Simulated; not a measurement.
# SLi2, r2SCAN: a self-consistent calculation at fixed positions

Program: an electronic-structure code (development build), plane waves with its own PAW datasets. The cell matches entry 1537944 of the Crystallography Open Database, at 1.037 times its volume per atom.

## Input

Lengths are in Å, energies in eV and positions fractional. Keys for the starting density, mixing and convergence are left out.

```yaml
crystal:
  lattice:
    - [0.0, 2.8791, 2.8791]
    - [2.8791, 0.0, 2.8791]
    - [2.8791, 2.8791, 0.0]
  atoms:
    - { symbol: S, position: [0.0, 0.0, 0.0] }
    - { symbol: Li, position: [0.25, 0.25, 0.25] }
    - { symbol: Li, position: [0.75, 0.75, 0.75] }
kpoints:
  mp_grid: { grid: [5, 5, 5], shift: [0.0, 0.0, 0.0] }
magnetization:
  spin_polarized: false
scf:
  occupations: { method: methfessel_paxton, width: 0.0236 }
  lower_state_search: "off"
hamiltonian:
  pseudopotentials: { kind: paw }
  xc: r2scan
basis:
  ecutwfc: 500
```

## Result

- Free energy: -1320.6075 eV per cell, -440.2025 eV per atom (its zero depends on the PAW datasets)
- Energy extrapolated to zero smearing: -1320.6075 eV per cell
- Valence electrons: 12
- k-points at the start of the run: 10
- Spin: not polarised

Electrons near each atom are the smooth valence density's integral over a sphere (radii in Å: S 1.32, Li 1.40). The spheres may overlap, only waves up to 11 Å⁻¹ are summed, and the values aren't ionic charges.

| Atom | Electrons |
|---|---|
| S 1 | 5.42 |
| Li 2 | 2.82 |
| Li 3 | 2.82 |

Long-wave Fourier components of the smooth valence density, as its integral over the cell times exp(-iG·r), in electrons:

| h k l | d, Å | Re | Im |
|---|---|---|---|
| 0 1 0 | 3.325 | 3.21 | 0.00 |
| 1 0 0 | 3.325 | 3.21 | 0.00 |
| 1 1 1 | 3.325 | 3.21 | 0.00 |
| 0 0 1 | 3.325 | 3.21 | 0.00 |
| 0 1 1 | 2.879 | -1.12 | 0.00 |
| 1 0 1 | 2.879 | -1.12 | 0.00 |
| 1 1 0 | 2.879 | -1.12 | 0.00 |
| 1 1 2 | 2.036 | 3.83 | 0.00 |
| 1 2 1 | 2.036 | 3.83 | 0.00 |
| 1 -1 0 | 2.036 | 3.83 | 0.00 |
| 2 1 1 | 2.036 | 3.83 | 0.00 |
| 0 1 -1 | 2.036 | 3.83 | 0.00 |
| 1 0 -1 | 2.036 | 3.83 | 0.00 |
| 1 2 2 | 1.736 | 0.23 | 0.00 |

This state isn't known to be the ground state.
